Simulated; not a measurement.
# PrC2Mn3, PBE: a self-consistent calculation at fixed positions

Program: an electronic-structure code (development build), plane waves with its own PAW datasets. The cell is a known structure type with other elements put in, at an estimated volume. It was generated, and needn't be a real material.

## Input

Lengths are in Å, energies in eV and positions fractional. Keys for the starting density, mixing and convergence are left out.

```yaml
crystal:
  lattice:
    - [2.6429281, 4.57768297, 0.0]
    - [-2.6429281, 4.57768297, 0.0]
    - [0.0, 0.0, 3.19735538]
  atoms:
    - { symbol: Pr, position: [0.0, 0.0, 0.0] }
    - { symbol: C, position: [0.3333, 0.3334, 0.0] }
    - { symbol: C, position: [0.6666, 0.6667, 0.0] }
    - { symbol: Mn, position: [0.5, 0.5, 0.5] }
    - { symbol: Mn, position: [0.5, 0.0, 0.5] }
    - { symbol: Mn, position: [0.0, 0.5, 0.5] }
kpoints:
  mp_grid: { grid: [4, 4, 6], shift: [0.0, 0.0, 0.0] }
magnetization:
  spin_polarized: true
scf:
  occupations: { method: fermi_dirac }
hamiltonian:
  pseudopotentials: { kind: paw }
  xc: pbe
basis:
  ecutwfc: 420
```

## Result

- Free energy: -19132.7582 eV per cell, -3188.7930 eV per atom (its zero depends on the PAW datasets)
- Energy extrapolated to zero smearing: -19132.6324 eV per cell
- Valence electrons: 66
- k-points at the start of the run: 28
- Spin: collinear
- Total spin moment of the cell: about 3.5 μB

Electrons near each atom are the smooth valence density's integral over a sphere (radii in Å: Pr 1.40, C 1.06, Mn 1.40). The spheres may overlap, only waves up to 11 Å⁻¹ are summed, and the values aren't ionic charges. The spin moments are the program's own, from other spheres that don't overlap.

| Atom | Electrons | Spin moment, μB |
|---|---|---|
| Pr 1 | 10.59 | -2.10 |
| C 2 | 3.63 | -0.14 |
| C 3 | 3.63 | -0.14 |
| Mn 4 | 14.77 | 1.90 |
| Mn 5 | 14.77 | 1.90 |
| Mn 6 | 14.77 | 1.90 |

Long-wave Fourier components of the smooth valence density, as its integral over the cell times exp(-iG·r), in electrons:

| h k l | d, Å | Re | Im |
|---|---|---|---|
| 0 1 0 | 4.578 | -7.00 | 0.00 |
| 1 0 0 | 4.578 | -7.00 | 0.00 |
| 1 1 0 | 4.578 | -7.00 | 0.00 |
| 0 0 1 | 3.197 | -21.4 | 0.00 |
| 1 -1 0 | 2.643 | -1.07 | 0.00 |
| 1 2 0 | 2.643 | -1.07 | 0.00 |
| 2 1 0 | 2.643 | -1.07 | 0.00 |
| 0 1 1 | 2.621 | 12.0 | 0.00 |
| 0 1 -1 | 2.621 | 12.0 | 0.00 |
| 1 0 1 | 2.621 | 12.0 | 0.00 |
| 1 0 -1 | 2.621 | 12.0 | 0.00 |
| 1 1 1 | 2.621 | 12.0 | 0.00 |
| 1 1 -1 | 2.621 | 12.0 | 0.00 |
| 0 2 0 | 2.289 | 27.2 | 0.00 |

This state isn't known to be the ground state. An open f shell has many self-consistent states, and a run often ends in a higher one.
